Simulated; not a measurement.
# Se15Al8Li8, r2SCAN: a self-consistent calculation at fixed positions

Program: an electronic-structure code (development build), plane waves with its own PAW datasets. The cell is a crystal's, with a point defect. It was generated, and needn't be a real material.

## Input

Lengths are in Å, energies in eV and positions fractional. Keys for the starting density, mixing and convergence are left out.

```yaml
crystal:
  lattice:
    - [8.317434, -0.01404, 0.008734]
    - [-0.005243, 7.180913, 6.568715]
    - [0.019074, -7.224715, 6.616624]
  atoms:
    - { symbol: Se, position: [0.742047, 0.627961, 0.439937] }
    - { symbol: Se, position: [0.48749, 0.889729, 0.220172] }
    - { symbol: Se, position: [0.243089, 0.640003, 0.459682] }
    - { symbol: Se, position: [0.237168, 0.152319, 0.003268] }
    - { symbol: Se, position: [0.018254, 0.899726, 0.223072] }
    - { symbol: Se, position: [0.012558, 0.367023, 0.727095] }
    - { symbol: Se, position: [0.78393, 0.121476, 0.943945] }
    - { symbol: Se, position: [0.499281, 0.408294, 0.748976] }
    - { symbol: Se, position: [0.526804, 0.507238, 0.126905] }
    - { symbol: Se, position: [0.008062, 0.975785, 0.640335] }
    - { symbol: Se, position: [0.757225, 0.226554, 0.38064] }
    - { symbol: Se, position: [0.501686, 0.984774, 0.641341] }
    - { symbol: Se, position: [0.258858, 0.245867, 0.386738] }
    - { symbol: Se, position: [0.246407, 0.723892, 0.88367] }
    - { symbol: Se, position: [0.752024, 0.737158, 0.932508] }
    - { symbol: Al, position: [0.518413, 0.679962, 0.337604] }
    - { symbol: Al, position: [0.214722, 0.93802, 0.081545] }
    - { symbol: Al, position: [0.978198, 0.670849, 0.323333] }
    - { symbol: Al, position: [0.0163, 0.171712, 0.84952] }
    - { symbol: Al, position: [0.730036, 0.896051, 0.088889] }
    - { symbol: Al, position: [0.777162, 0.406895, 0.567027] }
    - { symbol: Al, position: [0.492075, 0.201946, 0.830203] }
    - { symbol: Al, position: [0.232327, 0.415128, 0.582385] }
    - { symbol: Li, position: [0.482301, 0.180757, 0.203057] }
    - { symbol: Li, position: [0.985763, 0.168935, 0.211005] }
    - { symbol: Li, position: [0.003188, 0.701569, 0.676156] }
    - { symbol: Li, position: [0.756956, 0.965535, 0.464143] }
    - { symbol: Li, position: [0.502987, 0.701894, 0.708487] }
    - { symbol: Li, position: [0.241801, 0.935942, 0.460477] }
    - { symbol: Li, position: [0.23032, 0.442961, 0.961465] }
    - { symbol: Li, position: [0.748051, 0.461489, 0.97674] }
kpoints:
  mp_grid: { grid: [2, 2, 2], shift: [0.5, 0.5, 0.5] }
magnetization:
  spin_polarized: false
scf:
  occupations: { method: fermi_dirac }
  lower_state_search: "off"
hamiltonian:
  pseudopotentials: { kind: paw }
  xc: r2scan
basis:
  ecutwfc: 500
```

## Result

- Free energy: -88155.3049 eV per cell, -2843.7195 eV per atom (its zero depends on the PAW datasets)
- Energy extrapolated to zero smearing: -88155.1172 eV per cell
- Valence electrons: 288
- k-points at the start of the run: 4
- Spin: not polarised

Electrons near each atom are the smooth valence density's integral over a sphere (radii in Å: Se 1.40, Al 1.40, Li 1.40). The spheres may overlap, only waves up to 11 Å⁻¹ are summed, and the values aren't ionic charges.

| Atom | Electrons |
|---|---|
| Se 1 | 15.31 |
| Se 2 | 15.16 |
| Se 3 | 15.05 |
| Se 4 | 15.24 |
| Se 5 | 15.24 |
| Se 6 | 15.22 |
| Se 7 | 15.14 |
| Se 8 | 15.13 |
| Se 9 | 15.00 |
| Se 10 | 14.98 |
| Se 11 | 15.04 |
| Se 12 | 14.92 |
| Se 13 | 15.02 |
| Se 14 | 14.91 |
| Se 15 | 15.19 |
| Al 16 | 2.18 |
| Al 17 | 2.20 |
| Al 18 | 1.95 |
| Al 19 | 2.30 |
| Al 20 | 2.28 |
| Al 21 | 1.86 |
| Al 22 | 1.91 |
| Al 23 | 1.92 |
| Li 24 | 2.42 |
| Li 25 | 2.54 |
| Li 26 | 2.37 |
| Li 27 | 2.47 |
| Li 28 | 2.37 |
| Li 29 | 2.46 |
| Li 30 | 2.33 |
| Li 31 | 2.52 |

Long-wave Fourier components of the smooth valence density, as its integral over the cell times exp(-iG·r), in electrons:

| h k l | d, Å | Re | Im |
|---|---|---|---|
| 0 0 1 | 9.758 | -2.88 | 3.92 |
| 0 1 0 | 9.694 | 15.4 | 3.38 |
| 1 0 0 | 8.317 | -9.09 | -2.36 |
| 0 1 -1 | 7.203 | -0.47 | 13.0 |
| 0 1 1 | 6.593 | 16.1 | -9.47 |
| 1 0 1 | 6.342 | -5.91 | 15.0 |
| 1 0 -1 | 6.318 | -10.7 | -7.72 |
| 1 -1 0 | 6.315 | 22.2 | 5.13 |
| 1 1 0 | 6.310 | 19.0 | -6.71 |
| 1 -1 1 | 5.454 | 9.26 | -12.0 |
| 1 1 -1 | 5.436 | 15.7 | -1.45 |
| 1 1 1 | 5.172 | -0.42 | -5.90 |
| 1 -1 -1 | 5.161 | 30.8 | 14.8 |
| 0 0 2 | 4.879 | 2.68 | 20.1 |

This state isn't known to be the ground state.
